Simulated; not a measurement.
# GdB6, PBE: a self-consistent calculation at fixed positions

Program: an electronic-structure code (development build), plane waves with its own PAW datasets. The cell is strained, with displaced atoms. It was generated, and needn't be a real material.

## Input

Lengths are in Å, energies in eV and positions fractional. Keys for the starting density, mixing and convergence are left out.

```yaml
crystal:
  lattice:
    - [4.06519, 0.004383, -0.011341]
    - [0.004383, 4.094696, -0.026177]
    - [-0.011341, -0.026177, 4.08537]
  atoms:
    - { symbol: Gd, position: [0.977916, 0.012404, 0.011052] }
    - { symbol: B, position: [0.212611, 0.485761, 0.507373] }
    - { symbol: B, position: [0.501238, 0.223622, 0.509402] }
    - { symbol: B, position: [0.770222, 0.509317, 0.501722] }
    - { symbol: B, position: [0.493271, 0.789364, 0.50806] }
    - { symbol: B, position: [0.521058, 0.4951, 0.206751] }
    - { symbol: B, position: [0.482898, 0.497001, 0.782935] }
kpoints:
  mp_grid: { grid: [5, 5, 5], shift: [0.5, 0.5, 0.5] }
magnetization:
  spin_polarized: false
scf:
  occupations: { method: fermi_dirac }
  lower_state_search: "off"
hamiltonian:
  pseudopotentials: { kind: paw }
  xc: pbe
basis:
  ecutwfc: 420
```

## Result

- Free energy: -10262.6448 eV per cell, -1466.0921 eV per atom (its zero depends on the PAW datasets)
- Energy extrapolated to zero smearing: -10262.2178 eV per cell
- Valence electrons: 36
- k-points at the start of the run: 63
- Spin: not polarised

Electrons near each atom are the smooth valence density's integral over a sphere (radii in Å: Gd 1.40, B 1.15). The spheres may overlap, only waves up to 11 Å⁻¹ are summed, and the values aren't ionic charges.

| Atom | Electrons |
|---|---|
| Gd 1 | 15.79 |
| B 2 | 3.86 |
| B 3 | 4.03 |
| B 4 | 4.03 |
| B 5 | 3.79 |
| B 6 | 3.79 |
| B 7 | 4.05 |

Long-wave Fourier components of the smooth valence density, as its integral over the cell times exp(-iG·r), in electrons:

| h k l | d, Å | Re | Im |
|---|---|---|---|
| 0 1 0 | 4.094 | 5.66 | -1.24 |
| 0 0 1 | 4.085 | 5.79 | -0.53 |
| 1 0 0 | 4.065 | 5.50 | 1.84 |
| 0 1 -1 | 2.911 | 11.8 | 0.07 |
| 1 0 -1 | 2.889 | 11.2 | 2.33 |
| 1 1 0 | 2.888 | 11.7 | 0.63 |
| 1 -1 0 | 2.882 | 11.8 | 2.01 |
| 0 1 1 | 2.874 | 11.6 | -1.52 |
| 1 0 1 | 2.874 | 12.1 | 0.55 |
| 1 1 -1 | 2.373 | 9.84 | 1.10 |
| 1 -1 1 | 2.361 | 8.99 | 1.28 |
| 1 -1 -1 | 2.349 | 9.22 | 2.36 |
| 1 1 1 | 2.344 | 9.18 | -0.05 |
| 0 2 0 | 2.047 | 8.11 | -0.85 |

This state isn't known to be the ground state.
